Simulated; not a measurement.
# NiSbTm, r2SCAN: a self-consistent calculation at fixed positions

Program: an electronic-structure code (development build), plane waves with its own PAW datasets. The cell is a known structure type with other elements put in, then strained and with its atoms displaced. It was generated, and needn't be a real material.

## Input

Lengths are in Å, energies in eV and positions fractional. Keys for the starting density, mixing and convergence are left out.

```yaml
crystal:
  lattice:
    - [-0.026527, 3.057864, 3.06847]
    - [3.056684, -0.013648, 3.055591]
    - [3.078584, 3.066885, -0.035548]
  atoms:
    - { symbol: Ni, position: [0.293564, 0.232025, 0.247121] }
    - { symbol: Sb, position: [0.01242, 0.990276, 0.013736] }
    - { symbol: Tm, position: [0.496752, 0.495319, 0.539261] }
kpoints:
  mp_grid: { grid: [5, 5, 5], shift: [0.5, 0.5, 0.0] }
magnetization:
  spin_polarized: false
scf:
  occupations: { method: fermi_dirac }
  lower_state_search: standard
hamiltonian:
  pseudopotentials: { kind: paw }
  xc: r2scan
basis:
  ecutwfc: 500
```

## Result

- Free energy: -25268.5270 eV per cell, -8422.8423 eV per atom (its zero depends on the PAW datasets)
- Energy extrapolated to zero smearing: -25268.3477 eV per cell
- Valence electrons: 56
- k-points at the start of the run: 63
- Spin: not polarised

Electrons near each atom are the smooth valence density's integral over a sphere (radii in Å: Ni 1.38, Sb 1.40, Tm 1.40). The spheres may overlap, only waves up to 11 Å⁻¹ are summed, and the values aren't ionic charges.

| Atom | Electrons |
|---|---|
| Ni 1 | 17.99 |
| Sb 2 | 13.36 |
| Tm 3 | 21.11 |

Long-wave Fourier components of the smooth valence density, as its integral over the cell times exp(-iG·r), in electrons:

| h k l | d, Å | Re | Im |
|---|---|---|---|
| 0 0 1 | 3.578 | -6.33 | -11.4 |
| 1 0 0 | 3.564 | -11.1 | -15.4 |
| 0 1 0 | 3.544 | -5.44 | -14.5 |
| 1 1 1 | 3.523 | -4.72 | 16.9 |
| 0 1 1 | 3.081 | 11.0 | -5.49 |
| 1 1 0 | 3.079 | 11.4 | 2.86 |
| 1 0 1 | 3.069 | 11.1 | -1.57 |
| 1 0 -1 | 2.195 | 29.5 | 0.13 |
| 0 1 -1 | 2.182 | 29.6 | 5.42 |
| 1 -1 0 | 2.176 | 29.3 | -5.24 |
| 1 1 2 | 2.172 | 28.7 | -7.96 |
| 2 1 1 | 2.166 | 28.8 | -7.88 |
| 1 2 1 | 2.161 | 29.8 | -2.67 |
| 1 1 -1 | 1.868 | -6.79 | -12.5 |

This state isn't known to be the ground state.
